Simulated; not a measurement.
# S4Ag4Se4, PBE: a self-consistent calculation at fixed positions

Program: an electronic-structure code (development build), plane waves with its own PAW datasets. The cell is a known structure type with other elements put in, then strained and with its atoms displaced. It was generated, and needn't be a real material.

## Input

Lengths are in Å, energies in eV and positions fractional. Keys for the starting density, mixing and convergence are left out.

```yaml
crystal:
  lattice:
    - [7.377869, -0.05027, 0.186723]
    - [-0.031185, 4.615426, 0.054911]
    - [0.217056, 0.102895, 8.251978]
  atoms:
    - { symbol: S, position: [0.308296, 0.242735, 0.081891] }
    - { symbol: S, position: [0.177606, 0.781591, 0.582527] }
    - { symbol: S, position: [0.832917, 0.235269, 0.408629] }
    - { symbol: S, position: [0.689616, 0.738054, 0.909253] }
    - { symbol: Ag, position: [0.663873, 0.240988, 0.09137] }
    - { symbol: Ag, position: [0.803428, 0.785515, 0.582842] }
    - { symbol: Ag, position: [0.170408, 0.2784, 0.422335] }
    - { symbol: Ag, position: [0.327196, 0.779084, 0.927056] }
    - { symbol: Se, position: [0.486471, 0.223018, 0.687834] }
    - { symbol: Se, position: [0.012754, 0.743722, 0.166258] }
    - { symbol: Se, position: [0.011815, 0.210038, 0.80714] }
    - { symbol: Se, position: [0.496901, 0.767479, 0.328248] }
kpoints:
  mp_grid: { grid: [3, 4, 3], shift: [0.0, 0.5, 0.5] }
magnetization:
  spin_polarized: false
scf:
  occupations: { method: fermi_dirac, width: 0.0259 }
  lower_state_search: "off"
hamiltonian:
  pseudopotentials: { kind: paw }
  xc: pbe
basis:
  ecutwfc: 420
```

## Result

- Free energy: -55839.0283 eV per cell, -4653.2524 eV per atom (its zero depends on the PAW datasets)
- Energy extrapolated to zero smearing: -55839.0092 eV per cell
- Valence electrons: 164
- k-points at the start of the run: 18
- Spin: not polarised

Electrons near each atom are the smooth valence density's integral over a sphere (radii in Å: S 1.32, Ag 1.40, Se 1.40). The spheres may overlap, only waves up to 11 Å⁻¹ are summed, and the values aren't ionic charges.

| Atom | Electrons |
|---|---|
| S 1 | 5.02 |
| S 2 | 4.98 |
| S 3 | 5.05 |
| S 4 | 4.99 |
| Ag 5 | 17.82 |
| Ag 6 | 17.87 |
| Ag 7 | 17.89 |
| Ag 8 | 17.87 |
| Se 9 | 14.54 |
| Se 10 | 14.53 |
| Se 11 | 14.52 |
| Se 12 | 14.55 |

Long-wave Fourier components of the smooth valence density, as its integral over the cell times exp(-iG·r), in electrons:

| h k l | d, Å | Re | Im |
|---|---|---|---|
| 0 0 1 | 8.242 | -0.24 | 0.43 |
| 1 0 0 | 7.370 | -1.99 | -3.29 |
| 1 0 1 | 5.641 | -8.50 | -1.92 |
| 1 0 -1 | 5.358 | -8.80 | -2.48 |
| 0 1 0 | 4.614 | 12.0 | 0.05 |
| 0 0 2 | 4.121 | 6.43 | -2.93 |
| 0 1 1 | 4.069 | 9.50 | 9.39 |
| 0 1 -1 | 3.984 | -7.60 | -5.95 |
| 1 -1 0 | 3.937 | -0.21 | 4.00 |
| 1 1 0 | 3.885 | -4.15 | 1.10 |
| 2 0 0 | 3.685 | 5.58 | -5.00 |
| 1 0 2 | 3.679 | 31.1 | -2.39 |
| 1 1 1 | 3.582 | 36.5 | -2.02 |
| 1 -1 1 | 3.561 | -31.7 | -3.16 |

This state isn't known to be the ground state.
